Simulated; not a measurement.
# Sb2Bi4O8, PBE: a self-consistent calculation at fixed positions

Program: an electronic-structure code (development build), plane waves with its own PAW datasets. The cell is a crystal's, with a point defect. It was generated, and needn't be a real material.

## Input

Lengths are in Å, energies in eV and positions fractional. Keys for the starting density, mixing and convergence are left out.

```yaml
crystal:
  lattice:
    - [0.147645, 5.121369, 4.916712]
    - [5.191753, 0.072574, 4.991783]
    - [5.200191, 5.204878, 0.064136]
  atoms:
    - { symbol: Sb, position: [0.381513, 0.364358, 0.381036] }
    - { symbol: Sb, position: [0.623301, 0.63965, 0.61882] }
    - { symbol: Bi, position: [0.000196, 0.98338, 0.011287] }
    - { symbol: O, position: [0.495763, 0.995827, 0.01768] }
    - { symbol: Bi, position: [0.995679, 0.02368, 0.497524] }
    - { symbol: Bi, position: [0.995733, 0.499071, 0.008021] }
    - { symbol: O, position: [0.222293, 0.229533, 0.239509] }
    - { symbol: O, position: [0.193407, 0.76485, 0.772634] }
    - { symbol: O, position: [0.22397, 0.229442, 0.811176] }
    - { symbol: Bi, position: [0.76796, 0.186245, 0.780381] }
    - { symbol: O, position: [0.815991, 0.22671, 0.23106] }
    - { symbol: O, position: [0.769973, 0.76889, 0.76317] }
    - { symbol: O, position: [0.236155, 0.804152, 0.22248] }
    - { symbol: O, position: [0.76514, 0.772165, 0.19244] }
kpoints:
  mp_grid: { grid: [3, 3, 3], shift: [0.5, 0.5, 0.5] }
magnetization:
  spin_polarized: false
scf:
  occupations: { method: methfessel_paxton, width: 0.0148 }
  lower_state_search: "off"
hamiltonian:
  pseudopotentials: { kind: paw }
  xc: pbe
basis:
  ecutwfc: 420
```

## Result

- Free energy: -67071.5974 eV per cell, -4790.8284 eV per atom (its zero depends on the PAW datasets)
- Energy extrapolated to zero smearing: -67071.5974 eV per cell
- Valence electrons: 138
- k-points at the start of the run: 14
- Spin: not polarised

Electrons near each atom are the smooth valence density's integral over a sphere (radii in Å: Sb 1.40, Bi 1.40, O 0.95). The spheres may overlap, only waves up to 11 Å⁻¹ are summed, and the values aren't ionic charges.

| Atom | Electrons |
|---|---|
| Sb 1 | 12.62 |
| Sb 2 | 12.87 |
| Bi 3 | 12.99 |
| O 4 | 5.27 |
| Bi 5 | 13.07 |
| Bi 6 | 12.69 |
| O 7 | 5.52 |
| O 8 | 5.58 |
| O 9 | 5.46 |
| Bi 10 | 13.53 |
| O 11 | 5.60 |
| O 12 | 5.46 |
| O 13 | 5.40 |
| O 14 | 5.52 |

Long-wave Fourier components of the smooth valence density, as its integral over the cell times exp(-iG·r), in electrons:

| h k l | d, Å | Re | Im |
|---|---|---|---|
| 1 1 1 | 5.944 | -7.98 | 8.31 |
| 0 0 1 | 5.842 | 9.02 | 4.26 |
| 0 1 0 | 5.836 | 12.3 | -6.11 |
| 1 0 0 | 5.719 | 21.7 | 7.30 |
| 1 0 1 | 5.125 | 1.63 | 0.50 |
| 0 1 1 | 5.119 | -0.83 | 3.12 |
| 1 1 0 | 4.921 | 10.0 | 0.29 |
| 1 1 2 | 3.678 | -22.1 | 1.63 |
| 1 2 1 | 3.598 | -13.4 | 6.83 |
| 1 -1 0 | 3.568 | 22.4 | 4.04 |
| 0 1 -1 | 3.554 | 14.3 | 0.61 |
| 2 1 1 | 3.545 | -30.9 | 1.30 |
| 1 0 -1 | 3.499 | 30.5 | 0.55 |
| 1 2 2 | 3.126 | 28.9 | 1.72 |

This state isn't known to be the ground state.
